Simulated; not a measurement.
# B, r2SCAN: a self-consistent calculation at fixed positions

Program: an electronic-structure code (development build), plane waves with its own PAW datasets. The cell is a known structure type with other elements put in, then strained and with its atoms displaced. It was generated, and needn't be a real material.

## Input

Lengths are in Å, energies in eV and positions fractional. Keys for the starting density, mixing and convergence are left out.

```yaml
crystal:
  lattice:
    - [0.028784, 1.500238, 1.514846]
    - [1.463915, 0.038477, 1.505154]
    - [1.536169, 1.562799, -0.033777]
  atoms:
    - { symbol: B, position: [0.006102, 0.003556, 0.977618] }
kpoints:
  mp_grid: { grid: [10, 10, 10], shift: [0.0, 0.0, 0.5] }
magnetization:
  spin_polarized: false
scf:
  occupations: { method: gaussian, width: 0.218 }
  lower_state_search: "off"
hamiltonian:
  pseudopotentials: { kind: paw }
  xc: r2scan
basis:
  ecutwfc: 500
```

## Result

- Free energy: -154.9908 eV per cell, -154.9908 eV per atom (its zero depends on the PAW datasets)
- Energy extrapolated to zero smearing: -154.9883 eV per cell
- Valence electrons: 3
- k-points at the start of the run: 500
- Spin: not polarised

Electrons near each atom are the smooth valence density's integral over a sphere (radii in Å: B 1.15). The spheres may overlap, only waves up to 11 Å⁻¹ are summed, and the values aren't ionic charges.

| Atom | Electrons |
|---|---|
| B 1 | 2.90 |

Long-wave Fourier components of the smooth valence density, as its integral over the cell times exp(-iG·r), in electrons:

| h k l | d, Å | Re | Im |
|---|---|---|---|
| 0 0 1 | 1.806 | 0.26 | 0.04 |
| 1 1 1 | 1.754 | 0.20 | 0.02 |
| 1 0 0 | 1.708 | 0.15 | -0.01 |
| 0 1 0 | 1.693 | 0.14 | 0.00 |
| 0 1 1 | 1.483 | -0.03 | 0.00 |
| 1 1 2 | 1.095 | -0.04 | -0.01 |
| 0 1 -1 | 1.081 | -0.05 | 0.01 |
| 1 0 -1 | 1.079 | -0.05 | 0.01 |
| 2 1 1 | 1.066 | -0.05 | 0.00 |
| 1 2 1 | 1.049 | -0.05 | 0.00 |
| 1 -1 0 | 1.024 | -0.05 | 0.00 |
| 1 1 -1 | 0.934 | -0.04 | 0.01 |
| 1 0 2 | 0.933 | -0.04 | -0.01 |
| 0 1 2 | 0.923 | -0.04 | -0.01 |

This state isn't known to be the ground state.
